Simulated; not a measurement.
# Al, r2SCAN: a self-consistent calculation at fixed positions

Program: an electronic-structure code (development build), plane waves with its own PAW datasets. The system is an isolated atom, molecule or cluster in a periodic box.

## Input

Lengths are in Å, energies in eV and positions fractional. Keys for the starting density, mixing and convergence are left out.

```yaml
crystal:
  lattice:
    - [8.111709, 0.0, 0.0]
    - [0.0, 8.111709, 0.0]
    - [0.0, 0.0, 8.111709]
  atoms:
    - { symbol: Al, position: [0.5, 0.5, 0.5], spin: 1.0 }
kpoints:
  mp_grid: { grid: [1, 1, 1], shift: [0.0, 0.0, 0.0] }
magnetization:
  spin_polarized: true
scf:
  occupations: { method: gaussian, width: 0.0224 }
hamiltonian:
  pseudopotentials: { kind: paw }
  xc: r2scan
basis:
  ecutwfc: 500
```

## Result

- Free energy: -536.8018 eV per cell, -536.8018 eV per atom (its zero depends on the PAW datasets)
- Energy extrapolated to zero smearing: -536.8018 eV per cell
- Valence electrons: 3
- k-points at the start of the run: 1 (the crystal's symmetry wasn't imposed)
- Spin: collinear
- Total spin moment of the cell: about 1.0 μB

Electrons near each atom are the smooth valence density's integral over a sphere (radii in Å: Al 1.40). The spheres may overlap, only waves up to 11 Å⁻¹ are summed, and the values aren't ionic charges. The spin moments are the program's own, from other spheres that don't overlap.

| Atom | Electrons | Spin moment, μB |
|---|---|---|
| Al 1 | 1.53 | 0.98 |

Long-wave Fourier components of the smooth valence density, as its integral over the cell times exp(-iG·r), in electrons:

| h k l | d, Å | Re | Im |
|---|---|---|---|
| 0 0 1 | 8.112 | -2.31 | 0.00 |
| 0 1 0 | 8.112 | -2.31 | 0.00 |
| 1 0 0 | 8.112 | -2.31 | 0.00 |
| 0 1 1 | 5.736 | 1.97 | 0.00 |
| 0 1 -1 | 5.736 | 1.62 | 0.00 |
| 1 0 1 | 5.736 | 1.97 | 0.00 |
| 1 0 -1 | 5.736 | 1.62 | 0.00 |
| 1 1 0 | 5.736 | 1.62 | 0.00 |
| 1 -1 0 | 5.736 | 1.97 | 0.00 |
| 1 1 1 | 4.683 | -1.53 | 0.00 |
| 1 1 -1 | 4.683 | -1.00 | 0.00 |
| 1 -1 1 | 4.683 | -1.53 | 0.00 |
| 1 -1 -1 | 4.683 | -1.53 | 0.00 |
| 0 0 2 | 4.056 | 1.08 | 0.00 |

This state isn't known to be the ground state.
